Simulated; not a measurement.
# TmB2Co3, r2SCAN: a self-consistent calculation at fixed positions

Program: an electronic-structure code (development build), plane waves with its own PAW datasets. The cell is disordered. It was generated, and needn't be a real material.

## Input

Lengths are in Å, energies in eV and positions fractional. Keys for the starting density, mixing and convergence are left out.

```yaml
crystal:
  lattice:
    - [4.09386, 0.652075, 1.089321]
    - [0.0678, 4.659188, 0.905597]
    - [-0.405604, 0.534616, 3.57829]
  atoms:
    - { symbol: Tm, position: [0.452495, 0.389002, 0.185413] }
    - { symbol: B, position: [0.96816, 0.579616, 0.564061] }
    - { symbol: B, position: [0.02304, 0.067841, 0.408173] }
    - { symbol: Co, position: [0.80862, 0.825536, 0.929204] }
    - { symbol: Co, position: [0.505346, 0.795896, 0.499358] }
    - { symbol: Co, position: [0.215002, 0.071859, 0.869256] }
kpoints:
  mp_grid: { grid: [4, 4, 5], shift: [0.5, 0.5, 0.5] }
magnetization:
  spin_polarized: false
scf:
  occupations: { method: fermi_dirac }
  lower_state_search: standard
hamiltonian:
  pseudopotentials: { kind: paw }
  xc: r2scan
basis:
  ecutwfc: 500
```

## Result

- Free energy: -28627.2582 eV per cell, -4771.2097 eV per atom (its zero depends on the PAW datasets)
- Energy extrapolated to zero smearing: -28627.0406 eV per cell
- Valence electrons: 80
- k-points at the start of the run: 40
- Spin: not polarised

Electrons near each atom are the smooth valence density's integral over a sphere (radii in Å: Tm 1.40, B 1.15, Co 1.39). The spheres may overlap, only waves up to 11 Å⁻¹ are summed, and the values aren't ionic charges.

| Atom | Electrons |
|---|---|
| Tm 1 | 21.30 |
| B 2 | 2.75 |
| B 3 | 2.92 |
| Co 4 | 17.46 |
| Co 5 | 17.48 |
| Co 6 | 17.49 |

Long-wave Fourier components of the smooth valence density, as the integral over the cell of the density times exp(-iG·r), in electrons:

| h k l | d, Å | Re | Im |
|---|---|---|---|
| 0 1 0 | 4.417 | 9.68 | 8.72 |
| 1 0 0 | 4.167 | -19.8 | -5.50 |
| 0 0 1 | 3.418 | 11.7 | -0.22 |
| 1 1 0 | 3.323 | -7.26 | -2.07 |
| 0 1 1 | 3.222 | -6.35 | 11.3 |
| 1 1 1 | 2.875 | 14.2 | 2.84 |
| 1 -1 0 | 2.804 | 30.9 | -2.75 |
| 1 0 1 | 2.789 | 9.64 | 16.9 |
| 1 0 -1 | 2.517 | 10.4 | -15.9 |
| 0 1 -1 | 2.374 | 13.0 | -26.6 |
| 1 -1 -1 | 2.314 | 20.3 | -14.6 |
| 0 2 0 | 2.208 | -5.26 | 17.2 |
| 0 2 1 | 2.185 | 21.3 | 2.20 |
| 1 2 1 | 2.152 | -26.2 | -16.2 |

This state isn't known to be the ground state. Spin polarisation was switched off, and a magnetic state may lie much lower.
